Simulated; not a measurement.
# O8Hg2Se2C, r2SCAN: a self-consistent calculation at fixed positions

Program: an electronic-structure code (development build), plane waves with its own PAW datasets. The cell is a crystal's, with a point defect. It was generated, and needn't be a real material.

## Input

Lengths are in Å, energies in eV and positions fractional. Keys for the starting density, mixing and convergence are left out.

```yaml
crystal:
  lattice:
    - [6.987514, 0.02703, 0.013018]
    - [0.0198, 5.16368, 0.003361]
    - [0.009649, 0.003401, 5.219702]
  atoms:
    - { symbol: O, position: [0.000119, 0.669181, 0.415789] }
    - { symbol: O, position: [0.496528, 0.329286, 0.910387] }
    - { symbol: Hg, position: [0.998547, 0.8401, 0.00484] }
    - { symbol: Hg, position: [0.493238, 0.133408, 0.491301] }
    - { symbol: O, position: [0.00504, 0.302458, 0.812578] }
    - { symbol: O, position: [0.497939, 0.701542, 0.29087] }
    - { symbol: Se, position: [0.999922, 0.335605, 0.477158] }
    - { symbol: Se, position: [0.501206, 0.658691, 0.981252] }
    - { symbol: O, position: [0.694022, 0.806966, 0.831373] }
    - { symbol: O, position: [0.800982, 0.195723, 0.331562] }
    - { symbol: O, position: [0.307882, 0.812653, 0.832206] }
    - { symbol: O, position: [0.192127, 0.194632, 0.337734] }
    - { symbol: C, position: [0.254698, 0.686943, 0.495368] }
kpoints:
  mp_grid: { grid: [3, 4, 4], shift: [0.5, 0.0, 0.0] }
magnetization:
  spin_polarized: false
scf:
  occupations: { method: gaussian, width: 0.0271 }
  lower_state_search: "off"
hamiltonian:
  pseudopotentials: { kind: paw }
  xc: r2scan
basis:
  ecutwfc: 500
```

## Result

- Free energy: -43389.6261 eV per cell, -3337.6635 eV per atom (its zero depends on the PAW datasets)
- Energy extrapolated to zero smearing: -43389.6251 eV per cell
- Valence electrons: 124
- k-points at the start of the run: 26
- Spin: not polarised

Electrons near each atom are the smooth valence density's integral over a sphere (radii in Å: O 0.95, Hg 1.40, Se 1.40, C 1.06). The spheres may overlap, only waves up to 11 Å⁻¹ are summed, and the values aren't ionic charges.

| Atom | Electrons |
|---|---|
| O 1 | 5.67 |
| O 2 | 5.63 |
| Hg 3 | 18.32 |
| Hg 4 | 18.33 |
| O 5 | 5.59 |
| O 6 | 5.78 |
| Se 7 | 17.00 |
| Se 8 | 17.29 |
| O 9 | 5.65 |
| O 10 | 5.63 |
| O 11 | 5.68 |
| O 12 | 5.72 |
| C 13 | 3.15 |

Long-wave Fourier components of the smooth valence density, as its integral over the cell times exp(-iG·r), in electrons:

| h k l | d, Å | Re | Im |
|---|---|---|---|
| 1 0 0 | 6.987 | -0.28 | -4.23 |
| 0 0 1 | 5.220 | -2.62 | -1.75 |
| 0 1 0 | 5.164 | 3.75 | 3.97 |
| 1 0 1 | 4.189 | -2.84 | -0.83 |
| 1 0 -1 | 4.174 | -3.08 | 8.30 |
| 1 1 0 | 4.168 | -0.26 | -3.57 |
| 1 -1 0 | 4.138 | -3.49 | 4.92 |
| 0 1 1 | 3.673 | -6.68 | 38.3 |
| 0 1 -1 | 3.668 | 3.94 | 39.3 |
| 2 0 0 | 3.494 | 52.4 | 1.22 |
| 1 1 1 | 3.262 | 27.7 | -0.64 |
| 1 1 -1 | 3.252 | 26.9 | 1.76 |
| 1 -1 1 | 3.244 | 30.8 | -1.63 |
| 1 -1 -1 | 3.241 | 31.3 | -1.46 |

This state isn't known to be the ground state.
